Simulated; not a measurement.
# ScRb2Cl6, r2SCAN: a self-consistent calculation at fixed positions

Program: an electronic-structure code (development build), plane waves with its own PAW datasets. The cell is a known structure type with other elements put in, then strained and with its atoms displaced. It was generated, and needn't be a real material.

## Input

Lengths are in Å, energies in eV and positions fractional. Keys for the starting density, mixing and convergence are left out.

```yaml
crystal:
  lattice:
    - [-0.186933, 5.104216, 5.117689]
    - [5.218136, -0.045038, 4.975795]
    - [5.127152, 4.871337, 0.045946]
  atoms:
    - { symbol: Sc, position: [0.965194, 0.0466, 0.005237] }
    - { symbol: Rb, position: [0.246065, 0.234313, 0.298922] }
    - { symbol: Rb, position: [0.700963, 0.800669, 0.758354] }
    - { symbol: Cl, position: [0.732747, 0.293016, 0.257744] }
    - { symbol: Cl, position: [0.202202, 0.769998, 0.228616] }
    - { symbol: Cl, position: [0.271709, 0.720032, 0.759154] }
    - { symbol: Cl, position: [0.774334, 0.262773, 0.727859] }
    - { symbol: Cl, position: [0.233962, 0.269702, 0.777805] }
    - { symbol: Cl, position: [0.750386, 0.806823, 0.214842] }
kpoints:
  mp_grid: { grid: [3, 3, 3], shift: [0.0, 0.0, 0.0] }
magnetization:
  spin_polarized: false
scf:
  occupations: { method: fermi_dirac }
  lower_state_search: "off"
hamiltonian:
  pseudopotentials: { kind: paw }
  xc: r2scan
basis:
  ecutwfc: 500
```

## Result

- Free energy: -15215.5484 eV per cell, -1690.6165 eV per atom (its zero depends on the PAW datasets)
- Energy extrapolated to zero smearing: -15215.4225 eV per cell
- Valence electrons: 71
- k-points at the start of the run: 14
- Spin: not polarised

Electrons near each atom are the smooth valence density's integral over a sphere (radii in Å: Sc 1.40, Rb 1.40, Cl 1.28). The spheres may overlap, only waves up to 11 Å⁻¹ are summed, and the values aren't ionic charges.

| Atom | Electrons |
|---|---|
| Sc 1 | 9.71 |
| Rb 2 | 7.44 |
| Rb 3 | 7.44 |
| Cl 4 | 6.17 |
| Cl 5 | 6.22 |
| Cl 6 | 6.08 |
| Cl 7 | 6.24 |
| Cl 8 | 6.18 |
| Cl 9 | 6.26 |

Long-wave Fourier components of the smooth valence density, as its integral over the cell times exp(-iG·r), in electrons:

| h k l | d, Å | Re | Im |
|---|---|---|---|
| 1 0 0 | 6.100 | 8.75 | 1.92 |
| 0 1 0 | 5.874 | 10.4 | -3.20 |
| 1 1 1 | 5.816 | 10.6 | -0.62 |
| 0 0 1 | 5.738 | 9.53 | 0.06 |
| 0 1 1 | 5.260 | 6.88 | -0.01 |
| 1 1 0 | 5.021 | 6.73 | -0.20 |
| 1 0 1 | 5.002 | 7.25 | -0.45 |
| 1 -1 0 | 3.726 | 7.35 | 7.10 |
| 1 0 -1 | 3.663 | 7.91 | 4.23 |
| 2 1 1 | 3.611 | 9.19 | -0.20 |
| 1 2 1 | 3.601 | 8.72 | -0.37 |
| 1 1 2 | 3.531 | 7.97 | -5.79 |
| 0 1 -1 | 3.480 | 8.22 | 3.07 |
| 1 -1 -1 | 3.219 | 13.0 | 4.86 |

This state isn't known to be the ground state.
